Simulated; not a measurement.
# LaGe2Au2, PBE: a self-consistent calculation at fixed positions

Program: an electronic-structure code (development build), plane waves with its own PAW datasets. The cell is a known structure type with other elements put in, at an estimated volume. It was generated, and needn't be a real material.

## Input

Lengths are in Å, energies in eV and positions fractional. Keys for the starting density, mixing and convergence are left out.

```yaml
crystal:
  lattice:
    - [0.0, 4.368114, 0.0]
    - [4.368114, 0.0, 0.0]
    - [2.184057, 2.184057, -5.126516]
  atoms:
    - { symbol: La, position: [0.0, 0.0, 0.0] }
    - { symbol: Ge, position: [0.39, 0.39, 0.22] }
    - { symbol: Ge, position: [0.61, 0.61, 0.78] }
    - { symbol: Au, position: [0.75, 0.25, 0.5] }
    - { symbol: Au, position: [0.25, 0.75, 0.5] }
kpoints:
  mp_grid: { grid: [5, 5, 4], shift: [0.5, 0.5, 0.5] }
magnetization:
  spin_polarized: false
scf:
  occupations: { method: fermi_dirac }
  lower_state_search: "off"
hamiltonian:
  pseudopotentials: { kind: paw }
  xc: pbe
basis:
  ecutwfc: 420
```

## Result

- Free energy: -41141.4181 eV per cell, -8228.2836 eV per atom (its zero depends on the PAW datasets)
- Energy extrapolated to zero smearing: -41141.3991 eV per cell
- Valence electrons: 77
- k-points at the start of the run: 30
- Spin: not polarised

Electrons near each atom are the smooth valence density's integral over a sphere (radii in Å: La 1.40, Ge 1.40, Au 1.40). The spheres may overlap, only waves up to 11 Å⁻¹ are summed, and the values aren't ionic charges.

| Atom | Electrons |
|---|---|
| La 1 | 8.25 |
| Ge 2 | 13.33 |
| Ge 3 | 13.33 |
| Au 4 | 18.00 |
| Au 5 | 18.00 |

Long-wave Fourier components of the smooth valence density, as its integral over the cell times exp(-iG·r), in electrons:

| h k l | d, Å | Re | Im |
|---|---|---|---|
| 0 0 1 | 5.127 | -19.8 | 0.00 |
| 0 1 0 | 4.019 | -11.2 | 0.00 |
| 0 1 1 | 4.019 | -11.2 | 0.00 |
| 1 0 0 | 4.019 | -11.2 | 0.00 |
| 1 0 1 | 4.019 | -11.2 | 0.00 |
| 1 1 1 | 3.089 | -0.26 | 0.00 |
| 1 -1 0 | 3.089 | -0.26 | 0.00 |
| 0 1 2 | 2.692 | 11.9 | 0.00 |
| 0 1 -1 | 2.692 | 11.9 | 0.00 |
| 1 0 2 | 2.692 | 11.9 | 0.00 |
| 1 0 -1 | 2.692 | 11.9 | 0.00 |
| 1 1 0 | 2.646 | 27.2 | 0.00 |
| 1 1 2 | 2.646 | 27.2 | 0.00 |
| 1 -1 1 | 2.646 | 27.2 | 0.00 |

This state isn't known to be the ground state.
